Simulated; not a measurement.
# OC2H6, r2SCAN: a self-consistent calculation at fixed positions

Program: an electronic-structure code (development build), plane waves with its own PAW datasets. The system is an isolated atom, molecule or cluster in a periodic box.

## Input

Lengths are in Å, energies in eV and positions fractional. Keys for the starting density, mixing and convergence are left out.

```yaml
crystal:
  lattice:
    - [11.501893, 0.0, 0.0]
    - [0.0, 10.731552, 0.0]
    - [0.0, 0.0, 10.002021]
  atoms:
    - { symbol: O, position: [0.487935305, 0.554866688, 0.476698238] }
    - { symbol: C, position: [0.438740057, 0.439934725, 0.504734659] }
    - { symbol: C, position: [0.614285959, 0.540308474, 0.472065585] }
    - { symbol: H, position: [0.461345567, 0.373092653, 0.433283471] }
    - { symbol: H, position: [0.348104721, 0.449008776, 0.509167012] }
    - { symbol: H, position: [0.47200144, 0.412531123, 0.59969461] }
    - { symbol: H, position: [0.651895279, 0.626907347, 0.449333974] }
    - { symbol: H, position: [0.641390229, 0.512492473, 0.569416543] }
    - { symbol: H, position: [0.634750315, 0.471013766, 0.40030539] }
kpoints:
  mp_grid: { grid: [1, 1, 1], shift: [0.0, 0.0, 0.0] }
magnetization:
  spin_polarized: false
scf:
  occupations: { method: fermi_dirac, width: 0.0671 }
  lower_state_search: "off"
hamiltonian:
  pseudopotentials: { kind: paw }
  xc: r2scan
basis:
  ecutwfc: 500
```

## Result

- Free energy: -1167.3259 eV per cell, -129.7029 eV per atom (its zero depends on the PAW datasets)
- Energy extrapolated to zero smearing: -1167.3259 eV per cell
- Valence electrons: 20
- k-points at the start of the run: 1
- Spin: not polarised

Electrons near each atom are the smooth valence density's integral over a sphere (radii in Å: O 0.95, C 1.06, H 0.66). The spheres may overlap, only waves up to 11 Å⁻¹ are summed, and the values aren't ionic charges.

| Atom | Electrons |
|---|---|
| O 1 | 5.98 |
| C 2 | 4.99 |
| C 3 | 4.78 |
| H 4 | 0.95 |
| H 5 | 0.94 |
| H 6 | 0.93 |
| H 7 | 0.94 |
| H 8 | 0.92 |
| H 9 | 0.93 |

Long-wave Fourier components of the smooth valence density, as its integral over the cell times exp(-iG·r), in electrons:

| h k l | d, Å | Re | Im |
|---|---|---|---|
| 1 0 0 | 11.502 | -16.7 | 1.63 |
| 0 1 0 | 10.732 | -17.8 | 0.74 |
| 0 0 1 | 10.002 | -18.5 | -1.65 |
| 1 1 0 | 7.847 | 12.9 | -2.03 |
| 1 -1 0 | 7.847 | 16.6 | -1.02 |
| 1 0 1 | 7.548 | 16.2 | -0.05 |
| 1 0 -1 | 7.548 | 14.7 | -2.67 |
| 0 1 1 | 7.317 | 17.1 | 0.60 |
| 0 1 -1 | 7.317 | 15.8 | -2.23 |
| 1 1 1 | 6.173 | -13.2 | 0.84 |
| 1 1 -1 | 6.173 | -10.8 | 2.87 |
| 1 -1 1 | 6.173 | -15.6 | -0.59 |
| 1 -1 -1 | 6.173 | -15.3 | 1.94 |
| 2 0 0 | 5.751 | 9.24 | -1.06 |

This state isn't known to be the ground state.
